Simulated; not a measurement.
# Te2AgSb, a composed functional: a self-consistent calculation at fixed positions

Program: an electronic-structure code (development build), plane waves with its own PAW datasets. The cell matches entry 4111784 of the Crystallography Open Database, at 0.963 times its volume per atom.

## Input

Lengths are in Å, energies in eV and positions fractional. Keys for the starting density, mixing and convergence are left out.

```yaml
crystal:
  lattice:
    - [2.11804096, 1.22285291, 6.9176073]
    - [-2.11804096, 1.22285291, 6.9176073]
    - [0.0, -2.44570582, 6.9176073]
  atoms:
    - { symbol: Te, position: [0.24998, 0.24998, 0.24998] }
    - { symbol: Te, position: [0.75002, 0.75002, 0.75002] }
    - { symbol: Ag, position: [0.5, 0.5, 0.5] }
    - { symbol: Sb, position: [0.0, 0.0, 0.0] }
kpoints:
  mp_grid: { grid: [5, 5, 5], shift: [0.5, 0.5, 0.5] }
magnetization:
  spin_polarized: false
scf:
  occupations: { method: fermi_dirac }
  lower_state_search: "off"
hamiltonian:
  pseudopotentials: { kind: paw }
  xc: { exchange: r2scan, correlation: pbesol }
basis:
  ecutwfc: 500
```

## Result

- Free energy: -28129.7495 eV per cell, -7032.4374 eV per atom (its zero depends on the PAW datasets)
- Energy extrapolated to zero smearing: -28129.7320 eV per cell
- Valence electrons: 66
- k-points at the start of the run: 19
- Spin: not polarised

Electrons near each atom are the smooth valence density's integral over a sphere (radii in Å: Te 1.40, Ag 1.40, Sb 1.40). The spheres may overlap, only waves up to 11 Å⁻¹ are summed, and the values aren't ionic charges.

| Atom | Electrons |
|---|---|
| Te 1 | 14.15 |
| Te 2 | 14.15 |
| Ag 3 | 17.97 |
| Sb 4 | 12.96 |

Long-wave Fourier components of the smooth valence density, as its integral over the cell times exp(-iG·r), in electrons:

| h k l | d, Å | Re | Im |
|---|---|---|---|
| 1 1 1 | 6.918 | -4.23 | 0.00 |
| 0 0 1 | 3.612 | -4.11 | 0.00 |
| 0 1 0 | 3.612 | -4.11 | 0.00 |
| 1 0 0 | 3.612 | -4.11 | 0.00 |
| 2 2 2 | 3.459 | 2.61 | 0.00 |
| 0 1 1 | 3.459 | 2.61 | 0.00 |
| 1 0 1 | 3.459 | 2.61 | 0.00 |
| 1 1 0 | 3.459 | 2.61 | 0.00 |
| 1 1 2 | 2.995 | 40.2 | 0.00 |
| 1 2 1 | 2.995 | 40.2 | 0.00 |
| 2 1 1 | 2.995 | 40.2 | 0.00 |
| 1 2 2 | 2.749 | -3.66 | 0.00 |
| 2 1 2 | 2.749 | -3.66 | 0.00 |
| 2 2 1 | 2.749 | -3.66 | 0.00 |

This state isn't known to be the ground state.
